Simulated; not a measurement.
# Sc2Si4, a composed functional: a self-consistent calculation at fixed positions

Program: an electronic-structure code (development build), plane waves with its own PAW datasets. The cell is strained, with displaced atoms. It was generated, and needn't be a real material.

## Input

Lengths are in Å, energies in eV and positions fractional. Keys for the starting density, mixing and convergence are left out.

```yaml
crystal:
  lattice:
    - [1.788829, 3.281732, -3.901253]
    - [-1.866713, 3.229409, -0.079683]
    - [2.015012, 3.217739, 3.955795]
  atoms:
    - { symbol: Sc, position: [0.977733, 0.006744, 0.954952] }
    - { symbol: Sc, position: [0.494212, 0.960192, 0.442112] }
    - { symbol: Si, position: [0.412735, 0.354994, 0.966392] }
    - { symbol: Si, position: [0.863552, 0.365876, 0.387243] }
    - { symbol: Si, position: [0.109216, 0.653193, 0.602044] }
    - { symbol: Si, position: [0.600643, 0.706335, 0.07162] }
kpoints:
  mp_grid: { grid: [4, 6, 4], shift: [0.5, 0.0, 0.0] }
magnetization:
  spin_polarized: false
scf:
  occupations: { method: fermi_dirac }
  lower_state_search: "off"
hamiltonian:
  pseudopotentials: { kind: paw }
  xc: { exchange: { rpbe: 0.39, pbe: 0.61 }, correlation: pbe }
basis:
  ecutwfc: 420
```

## Result

- Free energy: -6822.1034 eV per cell, -1137.0172 eV per atom (its zero depends on the PAW datasets)
- Energy extrapolated to zero smearing: -6822.0505 eV per cell
- Valence electrons: 38
- k-points at the start of the run: 48
- Spin: not polarised

Electrons near each atom are the smooth valence density's integral over a sphere (radii in Å: Sc 1.40, Si 1.40). The spheres may overlap, only waves up to 11 Å⁻¹ are summed, and the values aren't ionic charges.

| Atom | Electrons |
|---|---|
| Sc 1 | 9.69 |
| Sc 2 | 9.84 |
| Si 3 | 4.20 |
| Si 4 | 4.07 |
| Si 5 | 3.73 |
| Si 6 | 4.48 |

Long-wave Fourier components of the smooth valence density, as its integral over the cell times exp(-iG·r), in electrons:

| h k l | d, Å | Re | Im |
|---|---|---|---|
| 0 0 1 | 5.130 | 1.08 | -1.46 |
| 1 0 0 | 4.926 | -0.74 | 1.42 |
| 1 0 -1 | 3.923 | 7.32 | -4.15 |
| 1 1 0 | 3.424 | 0.18 | -1.23 |
| 0 1 1 | 3.312 | 0.69 | -2.20 |
| 1 0 1 | 3.271 | 10.5 | 5.79 |
| 1 1 1 | 3.239 | 8.52 | 7.04 |
| 0 1 0 | 3.238 | 10.4 | 1.79 |
| 1 1 -1 | 2.571 | 11.9 | -1.52 |
| 0 0 2 | 2.565 | 9.87 | 6.36 |
| 2 1 0 | 2.519 | 12.0 | 2.83 |
| 0 1 2 | 2.478 | 8.27 | 6.91 |
| 1 0 -2 | 2.464 | 0.53 | 0.93 |
| 2 0 0 | 2.463 | 10.6 | 1.75 |

This state isn't known to be the ground state.
